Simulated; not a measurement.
# Cu2Ce2Sn2, a composed functional: a self-consistent calculation at fixed positions

Program: an electronic-structure code (development build), plane waves with its own PAW datasets. The cell is strained, with displaced atoms. It was generated, and needn't be a real material.

## Input

Lengths are in Å, energies in eV and positions fractional. Keys for the starting density, mixing and convergence are left out.

```yaml
crystal:
  lattice:
    - [2.327114, 4.027228, 0.002087]
    - [-2.33481, 4.031672, -0.00772]
    - [0.01683, -0.005582, 7.995025]
  atoms:
    - { symbol: Cu, position: [0.30397, 0.291538, 0.248222] }
    - { symbol: Cu, position: [0.661341, 0.695398, 0.792191] }
    - { symbol: Ce, position: [0.040797, 0.944907, 0.012447] }
    - { symbol: Ce, position: [0.00027, 0.006907, 0.49996] }
    - { symbol: Sn, position: [0.34647, 0.355149, 0.719679] }
    - { symbol: Sn, position: [0.65488, 0.691354, 0.300635] }
kpoints:
  mp_grid: { grid: [5, 5, 3], shift: [0.0, 0.0, 0.5] }
magnetization:
  spin_polarized: false
scf:
  occupations: { method: fermi_dirac }
  lower_state_search: standard
hamiltonian:
  pseudopotentials: { kind: paw }
  xc: { exchange: r2scan, correlation: pbe }
basis:
  ecutwfc: 500
```

## Result

- Free energy: -38517.5072 eV per cell, -6419.5845 eV per atom (its zero depends on the PAW datasets)
- Energy extrapolated to zero smearing: -38517.2807 eV per cell
- Valence electrons: 90
- k-points at the start of the run: 38
- Spin: not polarised

Electrons near each atom are the smooth valence density's integral over a sphere (radii in Å: Cu 1.40, Ce 1.40, Sn 1.40). The spheres may overlap, only waves up to 11 Å⁻¹ are summed, and the values aren't ionic charges.

| Atom | Electrons |
|---|---|
| Cu 1 | 18.50 |
| Cu 2 | 18.40 |
| Ce 3 | 9.21 |
| Ce 4 | 9.28 |
| Sn 5 | 12.37 |
| Sn 6 | 12.45 |

Long-wave Fourier components of the smooth valence density, as its integral over the cell times exp(-iG·r), in electrons:

| h k l | d, Å | Re | Im |
|---|---|---|---|
| 0 0 1 | 7.995 | -1.52 | -1.01 |
| 0 1 0 | 4.039 | -6.56 | 3.11 |
| 1 0 0 | 4.032 | -12.4 | -3.21 |
| 1 1 0 | 4.029 | -19.0 | -1.94 |
| 0 0 2 | 3.998 | -34.5 | 9.10 |
| 0 1 -1 | 3.611 | 14.0 | 8.59 |
| 1 0 1 | 3.604 | -12.5 | -2.61 |
| 1 1 -1 | 3.600 | -5.02 | -7.02 |
| 0 1 1 | 3.599 | -13.2 | 0.66 |
| 1 1 1 | 3.596 | 3.94 | 3.76 |
| 1 0 -1 | 3.596 | 13.0 | 4.37 |
| 0 1 -2 | 2.847 | 35.8 | 6.07 |
| 1 0 2 | 2.843 | 14.0 | -2.48 |
| 1 1 -2 | 2.840 | 20.6 | 6.60 |

This state isn't known to be the ground state.
